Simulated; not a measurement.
# F6KVRb2, a composed functional: a self-consistent calculation at fixed positions

Program: an electronic-structure code (development build), plane waves with its own PAW datasets. The cell is a known structure type with other elements put in, at an estimated volume. It was generated, and needn't be a real material.

## Input

Lengths are in Å, energies in eV and positions fractional. Keys for the starting density, mixing and convergence are left out.

```yaml
crystal:
  lattice:
    - [0.0, 4.332138, 4.332138]
    - [4.332138, 0.0, 4.332138]
    - [4.332138, 4.332138, 0.0]
  atoms:
    - { symbol: F, position: [0.77, 0.23, 0.23] }
    - { symbol: F, position: [0.23, 0.77, 0.23] }
    - { symbol: F, position: [0.23, 0.77, 0.77] }
    - { symbol: F, position: [0.77, 0.23, 0.77] }
    - { symbol: F, position: [0.23, 0.23, 0.77] }
    - { symbol: F, position: [0.77, 0.77, 0.23] }
    - { symbol: K, position: [0.5, 0.5, 0.5] }
    - { symbol: V, position: [0.0, 0.0, 0.0] }
    - { symbol: Rb, position: [0.25, 0.25, 0.25] }
    - { symbol: Rb, position: [0.75, 0.75, 0.75] }
kpoints:
  mp_grid: { grid: [2, 2, 2], shift: [0, 0, 0] }
magnetization:
  spin_polarized: false
scf:
  occupations: { method: fermi_dirac }
hamiltonian:
  pseudopotentials: { kind: paw }
  xc: { exchange: pbe, correlation: pbe, exx: { coeff: 0.174 } }
basis:
  ecutwfc: 420
```

## Result

The hybrid ran on the mesh above. Its free energy and density were then corrected to a 4×4×4 mesh, by adding the change that a PBE run showed between the two meshes.

- Free energy: -15847.8075 eV per cell, -1584.7808 eV per atom (its zero depends on the PAW datasets)
- Valence electrons: 82
- k-points at the start of the run: 3
- Spin: not polarised

Electrons near each atom are the smooth valence density's integral over a sphere (radii in Å: F 0.96, K 1.40, V 1.40, Rb 1.40). The spheres may overlap, only waves up to 11 Å⁻¹ are summed, and the values aren't ionic charges.

| Atom | Electrons |
|---|---|
| F 1 | 6.74 |
| F 2 | 6.74 |
| F 3 | 6.74 |
| F 4 | 6.74 |
| F 5 | 6.74 |
| F 6 | 6.74 |
| K 7 | 8.09 |
| V 8 | 12.55 |
| Rb 9 | 7.45 |
| Rb 10 | 7.45 |

Long-wave Fourier components of the smooth valence density, as its integral over the cell times exp(-iG·r), in electrons:

| h k l | d, Å | Re | Im |
|---|---|---|---|
| 0 0 1 | 5.002 | 8.39 | 0.00 |
| 0 1 0 | 5.002 | 8.39 | 0.00 |
| 1 0 0 | 5.002 | 8.39 | 0.00 |
| 1 1 1 | 5.002 | 8.39 | 0.00 |
| 0 1 1 | 4.332 | 17.8 | 0.00 |
| 1 0 1 | 4.332 | 17.8 | 0.00 |
| 1 1 0 | 4.332 | 17.8 | 0.00 |
| 0 1 -1 | 3.063 | 11.6 | 0.00 |
| 1 0 -1 | 3.063 | 11.6 | 0.00 |
| 1 1 2 | 3.063 | 11.6 | 0.00 |
| 1 2 1 | 3.063 | 11.6 | 0.00 |
| 1 -1 0 | 3.063 | 11.6 | 0.00 |
| 2 1 1 | 3.063 | 11.6 | 0.00 |
| 0 1 2 | 2.612 | 1.75 | 0.00 |

This state isn't known to be the ground state.
